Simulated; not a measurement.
# BrI2NLi6, a composed functional: a self-consistent calculation at fixed positions

Program: an electronic-structure code (development build), plane waves with its own PAW datasets. The cell is strained, with displaced atoms. It was generated, and needn't be a real material.

## Input

Lengths are in Å, energies in eV and positions fractional. Keys for the starting density, mixing and convergence are left out.

```yaml
crystal:
  lattice:
    - [0.134074, 4.687288, 4.494048]
    - [4.614896, -0.012873, 4.640995]
    - [4.603252, 4.82259, -0.001228]
  atoms:
    - { symbol: Br, position: [0.012842, 0.013215, 0.992601] }
    - { symbol: I, position: [0.738648, 0.749838, 0.753764] }
    - { symbol: I, position: [0.260049, 0.232518, 0.224694] }
    - { symbol: "N", position: [0.502562, 0.498087, 0.487703] }
    - { symbol: Li, position: [0.691519, 0.2968, 0.686019] }
    - { symbol: Li, position: [0.677716, 0.324134, 0.315971] }
    - { symbol: Li, position: [0.311883, 0.693139, 0.310036] }
    - { symbol: Li, position: [0.313509, 0.690944, 0.698085] }
    - { symbol: Li, position: [0.694998, 0.686979, 0.308195] }
    - { symbol: Li, position: [0.302178, 0.309316, 0.723901] }
kpoints:
  mp_grid: { grid: [2, 2, 2], shift: [0, 0, 0] }
magnetization:
  spin_polarized: false
scf:
  occupations: { method: fermi_dirac }
hamiltonian:
  pseudopotentials: { kind: paw }
  xc:
    exchange: pbe
    correlation: pbe
    exx: { coeff: 0.43, omega: 0.221 }
basis:
  ecutwfc: 420
```

## Result

The hybrid ran on the mesh above. Its free energy and density were then corrected to a 4×4×4 mesh, by adding the change that a PBE run showed between the two meshes.

- Free energy: -19450.2095 eV per cell, -1945.0209 eV per atom (its zero depends on the PAW datasets)
- Valence electrons: 64
- k-points at the start of the run: 8
- Spin: not polarised

Electrons near each atom are the smooth valence density's integral over a sphere (radii in Å: Br 1.40, I 1.40, N 1.02, Li 1.40). The spheres may overlap, only waves up to 11 Å⁻¹ are summed, and the values aren't ionic charges.

| Atom | Electrons |
|---|---|
| Br 1 | 6.14 |
| I 2 | 15.14 |
| I 3 | 15.15 |
| N 4 | 5.12 |
| Li 5 | 3.07 |
| Li 6 | 3.96 |
| Li 7 | 3.28 |
| Li 8 | 3.11 |
| Li 9 | 3.32 |
| Li 10 | 3.25 |

Long-wave Fourier components of the smooth valence density, as its integral over the cell times exp(-iG·r), in electrons:

| h k l | d, Å | Re | Im |
|---|---|---|---|
| 0 1 0 | 5.402 | -3.26 | -0.42 |
| 1 1 1 | 5.383 | -7.62 | -1.12 |
| 0 0 1 | 5.377 | -1.71 | 0.23 |
| 1 0 0 | 5.175 | -6.79 | -0.42 |
| 1 0 1 | 4.758 | -11.5 | -2.33 |
| 1 1 0 | 4.565 | -11.5 | -2.48 |
| 0 1 1 | 4.539 | -10.8 | -2.91 |
| 0 1 -1 | 3.349 | 27.8 | -1.42 |
| 1 1 2 | 3.330 | 27.3 | 4.13 |
| 1 2 1 | 3.272 | 27.2 | 4.32 |
| 2 1 1 | 3.242 | 27.4 | 2.39 |
| 1 -1 0 | 3.241 | 27.3 | -1.30 |
| 1 0 -1 | 3.167 | 26.1 | -2.74 |
| 1 0 2 | 2.885 | -1.67 | -0.51 |

This state isn't known to be the ground state.
